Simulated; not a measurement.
# As4Be2Zn2, PBE: a self-consistent calculation at fixed positions

Program: an electronic-structure code (development build), plane waves with its own PAW datasets. The cell is a known structure type with other elements put in, at an estimated volume. It was generated, and needn't be a real material.

## Input

Lengths are in Å, energies in eV and positions fractional. Keys for the starting density, mixing and convergence are left out.

```yaml
crystal:
  lattice:
    - [0.0, 5.441755, 0.0]
    - [5.441755, 0.0, 0.0]
    - [2.720877, 2.720877, -5.350579]
  atoms:
    - { symbol: As, position: [0.375, 0.389, 0.75] }
    - { symbol: As, position: [0.611, 0.125, 0.25] }
    - { symbol: As, position: [0.875, 0.861, 0.75] }
    - { symbol: As, position: [0.139, 0.625, 0.25] }
    - { symbol: Be, position: [0.5, 0.5, 0.0] }
    - { symbol: Be, position: [0.25, 0.75, 0.5] }
    - { symbol: Zn, position: [0.0, 0.0, 0.0] }
    - { symbol: Zn, position: [0.75, 0.25, 0.5] }
kpoints:
  mp_grid: { grid: [4, 4, 4], shift: [0.0, 0.0, 0.0] }
magnetization:
  spin_polarized: false
scf:
  occupations: { method: gaussian, width: 0.0247 }
  lower_state_search: "off"
hamiltonian:
  pseudopotentials: { kind: paw }
  xc: pbe
basis:
  ecutwfc: 420
```

## Result

- Free energy: -26247.1844 eV per cell, -3280.8981 eV per atom (its zero depends on the PAW datasets)
- Energy extrapolated to zero smearing: -26247.1835 eV per cell
- Valence electrons: 88
- k-points at the start of the run: 13
- Spin: not polarised

Electrons near each atom are the smooth valence density's integral over a sphere (radii in Å: As 1.40, Be 1.31, Zn 1.40). The spheres may overlap, only waves up to 11 Å⁻¹ are summed, and the values aren't ionic charges.

| Atom | Electrons |
|---|---|
| As 1 | 14.10 |
| As 2 | 14.10 |
| As 3 | 14.10 |
| As 4 | 14.10 |
| Be 5 | 1.95 |
| Be 6 | 1.95 |
| Zn 7 | 11.55 |
| Zn 8 | 11.55 |

Long-wave Fourier components of the smooth valence density, as its integral over the cell times exp(-iG·r), in electrons:

| h k l | d, Å | Re | Im |
|---|---|---|---|
| 0 1 0 | 4.851 | 7.41 | -7.41 |
| 0 1 1 | 4.851 | 7.41 | 7.41 |
| 1 0 0 | 4.851 | 7.41 | 7.41 |
| 1 0 1 | 4.851 | 7.41 | -7.41 |
| 1 1 2 | 3.124 | 18.4 | -41.0 |
| 1 -1 1 | 3.124 | 18.4 | 41.0 |
| 1 1 0 | 3.124 | 18.4 | 41.0 |
| 1 -1 -1 | 3.124 | 18.4 | -41.0 |
| 0 1 2 | 2.983 | 9.07 | -9.07 |
| 1 0 2 | 2.983 | 9.07 | 9.07 |
| 0 1 -1 | 2.983 | 9.07 | 9.07 |
| 1 0 -1 | 2.983 | 9.07 | -9.07 |
| 0 2 1 | 2.721 | -20.5 | 0.00 |
| 2 0 1 | 2.721 | -20.5 | 0.00 |

This state isn't known to be the ground state.
